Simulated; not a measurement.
# Cu2Cl2O2, a composed functional: a self-consistent calculation at fixed positions

Program: an electronic-structure code (development build), plane waves with its own PAW datasets. The cell is a known structure type with other elements put in, at an estimated volume. It was generated, and needn't be a real material.

## Input

Lengths are in Å, energies in eV and positions fractional. Keys for the starting density, mixing and convergence are left out.

```yaml
crystal:
  lattice:
    - [3.8336926, 0.0, 0.0]
    - [0.0, 7.82073302, 0.0]
    - [0.0, 0.0, 3.37364912]
  atoms:
    - { symbol: Cu, position: [0.0, 0.097, 0.5], spin: 1.0 }
    - { symbol: Cu, position: [0.5, 0.903, 0.0], spin: 1.0 }
    - { symbol: Cl, position: [0.0, 0.305, 0.0] }
    - { symbol: Cl, position: [0.5, 0.695, 0.5] }
    - { symbol: O, position: [0.0, 0.917, 0.0] }
    - { symbol: O, position: [0.5, 0.083, 0.5] }
kpoints:
  mp_grid: { grid: [5, 3, 5], shift: [0, 0, 0] }
magnetization:
  spin_polarized: true
scf:
  occupations: { method: fermi_dirac }
hamiltonian:
  pseudopotentials: { kind: paw }
  xc:
    exchange: hjs_pbesol
    correlation: pbesol
    exx: { coeff: 0.185, omega: 0.292 }
basis:
  ecutwfc: 420
```

## Result

- Free energy: -16442.0812 eV per cell, -2740.3469 eV per atom (its zero depends on the PAW datasets)
- Energy extrapolated to zero smearing: -16442.0565 eV per cell
- Valence electrons: 64
- k-points at the start of the run: 18
- Spin: collinear
- Total spin moment of the cell: about 4.0 μB

Electrons near each atom are the smooth valence density's integral over a sphere (radii in Å: Cu 1.40, Cl 1.28, O 0.95). The spheres may overlap, only waves up to 11 Å⁻¹ are summed, and the values aren't ionic charges. The spin moments are the program's own, from other spheres that don't overlap.

| Atom | Electrons | Spin moment, μB |
|---|---|---|
| Cu 1 | 18.85 | 0.87 |
| Cu 2 | 18.85 | 0.87 |
| Cl 3 | 6.14 | 0.34 |
| Cl 4 | 6.14 | 0.34 |
| O 5 | 5.56 | 0.68 |
| O 6 | 5.56 | 0.68 |

Long-wave Fourier components of the smooth valence density, as its integral over the cell times exp(-iG·r), in electrons:

| h k l | d, Å | Re | Im |
|---|---|---|---|
| 0 1 0 | 7.821 | 35.2 | 0.00 |
| 0 2 0 | 3.910 | 8.73 | 0.00 |
| 1 1 0 | 3.442 | 0.00 | -20.3 |
| 1 -1 0 | 3.442 | 0.00 | 20.3 |
| 0 1 1 | 3.098 | 0.00 | 14.3 |
| 0 1 -1 | 3.098 | 0.00 | 14.3 |
| 1 2 0 | 2.737 | 0.00 | -15.1 |
| 1 -2 0 | 2.737 | 0.00 | 15.1 |
| 0 3 0 | 2.607 | -2.08 | 0.00 |
| 0 2 1 | 2.554 | 0.00 | 35.0 |
| 0 2 -1 | 2.554 | 0.00 | 35.0 |
| 1 0 1 | 2.533 | -13.6 | 0.00 |
| 1 0 -1 | 2.533 | -13.6 | 0.00 |
| 1 1 1 | 2.409 | -16.2 | 0.00 |

This state isn't known to be the ground state.
